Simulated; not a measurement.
# S3Nb3FeO3Ba, PBE +U: a self-consistent calculation at fixed positions

Program: an electronic-structure code (development build), plane waves with its own PAW datasets. The cell is a stack of two films. It was generated, and needn't be a real material.

## Input

Lengths are in Å, energies in eV and positions fractional. Keys for the starting density, mixing and convergence are left out.

```yaml
crystal:
  lattice:
    - [3.645325, -0.012524, -0.011405]
    - [0.012269, -3.585829, -0.022025]
    - [-0.039929, 0.078712, 12.929774]
  atoms:
    - { symbol: S, position: [0.953099, 0.587536, 0.059115] }
    - { symbol: S, position: [0.443098, 0.670913, 0.234859] }
    - { symbol: S, position: [0.962855, 0.613229, 0.418905] }
    - { symbol: Nb, position: [0.488998, 0.132581, 0.112888] }
    - { symbol: Nb, position: [0.023708, 0.180979, 0.299203] }
    - { symbol: Nb, position: [0.47787, 0.12071, 0.490251] }
    - { symbol: Fe, position: [0.553832, 0.922023, 0.863356] }
    - { symbol: O, position: [0.547919, 0.42582, 0.860034] }
    - { symbol: O, position: [0.061533, 0.949223, 0.875308] }
    - { symbol: O, position: [0.584755, 0.928662, 0.682757] }
    - { symbol: Ba, position: [0.003049, 0.403518, 0.680678] }
kpoints:
  mp_grid: { grid: [5, 5, 2], shift: [0.0, 0.0, 0.5] }
magnetization:
  spin_polarized: true
scf:
  occupations: { method: fermi_dirac, width: 0.0259 }
hamiltonian:
  pseudopotentials: { kind: paw }
  xc: pbe
  hubbard:
    projectors: all-electron-ortho-atomic
    sites: [{ species: Fe, l: d, u_eff: 6.23 }]
basis:
  ecutwfc: 420
```

## Result

- Free energy: -28492.3632 eV per cell, -2590.2148 eV per atom (its zero depends on the PAW datasets)
- Energy extrapolated to zero smearing: -28492.3559 eV per cell
- Valence electrons: 101
- k-points at the start of the run: 25
- Spin: collinear
- Total spin moment of the cell: about 3.9 μB

Electrons near each atom are the smooth valence density's integral over a sphere (radii in Å: S 1.32, Nb 1.40, Fe 1.40, O 0.95, Ba 1.40). The spheres may overlap, only waves up to 11 Å⁻¹ are summed, and the values aren't ionic charges. The spin moments are the program's own, from other spheres that don't overlap.

| Atom | Electrons | Spin moment, μB |
|---|---|---|
| S 1 | 5.39 | 0.02 |
| S 2 | 5.75 | -0.01 |
| S 3 | 5.72 | 0.00 |
| Nb 4 | 11.47 | -0.17 |
| Nb 5 | 11.64 | 0.03 |
| Nb 6 | 11.17 | -0.23 |
| Fe 7 | 16.76 | 3.43 |
| O 8 | 5.75 | 0.19 |
| O 9 | 5.69 | 0.20 |
| O 10 | 5.66 | 0.05 |
| Ba 11 | 7.60 | -0.01 |

Eigenvalues of the Hubbard occupation matrices (spin up; spin down):

- Fe 7 3d: 0.86 0.98 0.99 1.00 1.00; 0.13 0.14 0.20 0.23 0.32

Long-wave Fourier components of the smooth valence density, as its integral over the cell times exp(-iG·r), in electrons:

| h k l | d, Å | Re | Im |
|---|---|---|---|
| 0 0 1 | 12.929 | 5.91 | 3.14 |
| 0 0 2 | 6.464 | -6.97 | 12.3 |
| 0 0 3 | 4.310 | -14.8 | 2.53 |
| 1 0 0 | 3.645 | -15.9 | 3.76 |
| 0 1 0 | 3.586 | 19.2 | -7.44 |
| 1 0 -1 | 3.514 | -0.91 | 12.6 |
| 1 0 1 | 3.503 | -14.9 | -7.80 |
| 0 1 -1 | 3.466 | 13.5 | 1.35 |
| 0 1 1 | 3.444 | -6.06 | 12.1 |
| 0 0 4 | 3.232 | -17.5 | -2.66 |
| 1 0 -2 | 3.184 | -3.59 | -1.20 |
| 1 0 2 | 3.167 | -6.53 | 0.10 |
| 0 1 -2 | 3.152 | 5.97 | -8.29 |
| 0 1 2 | 3.119 | -5.38 | 6.07 |

This state isn't known to be the ground state.
